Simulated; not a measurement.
# Br6Ir2, r2SCAN: a self-consistent calculation at fixed positions

Program: an electronic-structure code (development build), plane waves with its own PAW datasets. The cell is disordered. It was generated, and needn't be a real material. It carries a charge of -1 e.

## Input

Lengths are in Å, energies in eV and positions fractional. Keys for the starting density, mixing and convergence are left out.

```yaml
crystal:
  lattice:
    - [6.72097, -0.747693, 0.032384]
    - [0.285821, 6.594284, 1.002183]
    - [0.079666, 0.623898, 5.4372]
  atoms:
    - { symbol: Br, position: [0.848837, 0.377935, 0.025864] }
    - { symbol: Br, position: [0.508903, 0.910413, 0.050237] }
    - { symbol: Br, position: [0.868534, 0.840757, 0.767285] }
    - { symbol: Br, position: [0.621824, 0.565484, 0.502289] }
    - { symbol: Ir, position: [0.077203, 0.966222, 0.229046] }
    - { symbol: Ir, position: [0.139878, 0.441541, 0.482355] }
    - { symbol: Br, position: [0.545381, 0.115254, 0.484211] }
    - { symbol: Br, position: [0.382439, 0.387318, 0.997249] }
kpoints:
  mp_grid: { grid: [3, 3, 4], shift: [0.5, 0.0, 0.0] }
magnetization:
  spin_polarized: false
scf:
  occupations: { method: cold, width: 0.0112 }
  lower_state_search: "off"
hamiltonian:
  pseudopotentials: { kind: paw }
  xc: r2scan
total_charge: -1
basis:
  ecutwfc: 500
```

## Result

- Free energy: -40637.2732 eV per cell, -5079.6592 eV per atom (its zero depends on the PAW datasets)
- Energy extrapolated to zero smearing: -40637.2733 eV per cell
- Valence electrons: 77
- k-points at the start of the run: 19
- Spin: not polarised

Electrons near each atom are the smooth valence density's integral over a sphere (radii in Å: Br 1.40, Ir 1.40). The spheres may overlap, only waves up to 11 Å⁻¹ are summed, and the values aren't ionic charges.

| Atom | Electrons |
|---|---|
| Br 1 | 5.94 |
| Br 2 | 5.91 |
| Br 3 | 5.92 |
| Br 4 | 5.95 |
| Ir 5 | 15.29 |
| Ir 6 | 15.28 |
| Br 7 | 5.94 |
| Br 8 | 5.92 |

Long-wave Fourier components of the smooth valence density, as the integral over the cell of the density times exp(-iG·r), in electrons:

| h k l | d, Å | Re | Im |
|---|---|---|---|
| 1 0 0 | 6.746 | 10.3 | -7.49 |
| 0 1 0 | 6.426 | -0.87 | -3.51 |
| 0 0 1 | 5.280 | -6.60 | -13.1 |
| 1 -1 0 | 4.825 | 7.02 | 1.57 |
| 0 1 1 | 4.737 | 10.2 | -7.36 |
| 1 1 0 | 4.498 | -3.43 | 4.80 |
| 1 0 1 | 4.209 | -13.1 | -2.03 |
| 1 0 -1 | 4.109 | 5.54 | 13.4 |
| 1 -1 -1 | 3.932 | 7.63 | -5.11 |
| 1 1 1 | 3.824 | 2.82 | -17.3 |
| 0 1 -1 | 3.637 | 11.8 | 11.5 |
| 2 0 0 | 3.373 | 9.53 | -15.4 |
| 1 -1 1 | 3.280 | -2.53 | -9.96 |
| 0 2 0 | 3.213 | 20.5 | 17.7 |

This state isn't known to be the ground state.
